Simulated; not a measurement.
# Na2Sb4, a composed functional: a self-consistent calculation at fixed positions

Program: an electronic-structure code (development build), plane waves with its own PAW datasets. The cell is a known structure type with other elements put in, then strained and with its atoms displaced. It was generated, and needn't be a real material.

## Input

Lengths are in Å, energies in eV and positions fractional. Keys for the starting density, mixing and convergence are left out.

```yaml
crystal:
  lattice:
    - [6.048965, -0.016236, 0.007862]
    - [-0.018495, 6.888266, -0.025991]
    - [0.0043, -0.012478, 3.31545]
  atoms:
    - { symbol: Na, position: [0.996078, 0.982777, 0.984638] }
    - { symbol: Na, position: [0.507664, 0.501135, 0.534404] }
    - { symbol: Sb, position: [0.160308, 0.350606, 0.997919] }
    - { symbol: Sb, position: [0.83926, 0.634181, 0.001129] }
    - { symbol: Sb, position: [0.670566, 0.146687, 0.488422] }
    - { symbol: Sb, position: [0.325008, 0.857691, 0.552696] }
kpoints:
  mp_grid: { grid: [3, 3, 5], shift: [0.0, 0.5, 0.0] }
magnetization:
  spin_polarized: false
scf:
  occupations: { method: fermi_dirac }
  lower_state_search: "off"
hamiltonian:
  pseudopotentials: { kind: paw }
  xc:
    exchange: { pbe: { weight: 1.0, kappa: 0.795, mu: 0.2484 } }
    correlation: pbe
basis:
  ecutwfc: 420
```

## Result

- Free energy: -29012.2536 eV per cell, -4835.3756 eV per atom (its zero depends on the PAW datasets)
- Energy extrapolated to zero smearing: -29012.1867 eV per cell
- Valence electrons: 78
- k-points at the start of the run: 23
- Spin: not polarised

Electrons near each atom are the smooth valence density's integral over a sphere (radii in Å: Na 1.40, Sb 1.40). The spheres may overlap, only waves up to 11 Å⁻¹ are summed, and the values aren't ionic charges.

| Atom | Electrons |
|---|---|
| Na 1 | 8.82 |
| Na 2 | 8.76 |
| Sb 3 | 13.11 |
| Sb 4 | 13.15 |
| Sb 5 | 13.10 |
| Sb 6 | 13.10 |

Long-wave Fourier components of the smooth valence density, as its integral over the cell times exp(-iG·r), in electrons:

| h k l | d, Å | Re | Im |
|---|---|---|---|
| 0 1 0 | 6.888 | -0.38 | -0.06 |
| 1 0 0 | 6.049 | 1.72 | 0.45 |
| 1 -1 0 | 4.557 | -0.05 | -1.95 |
| 1 1 0 | 4.533 | 1.76 | -0.54 |
| 0 2 0 | 3.444 | 4.94 | 1.14 |
| 0 0 1 | 3.315 | 0.66 | 4.64 |
| 2 0 0 | 3.024 | -4.50 | -0.62 |
| 1 -2 0 | 3.000 | -29.8 | -0.01 |
| 0 1 -1 | 2.996 | -5.97 | 0.05 |
| 1 2 0 | 2.986 | 29.5 | 2.97 |
| 0 1 1 | 2.979 | -11.3 | 1.24 |
| 1 0 1 | 2.910 | 33.1 | -2.13 |
| 1 0 -1 | 2.904 | 26.8 | 1.31 |
| 2 -1 0 | 2.775 | 21.1 | -0.32 |

This state isn't known to be the ground state.
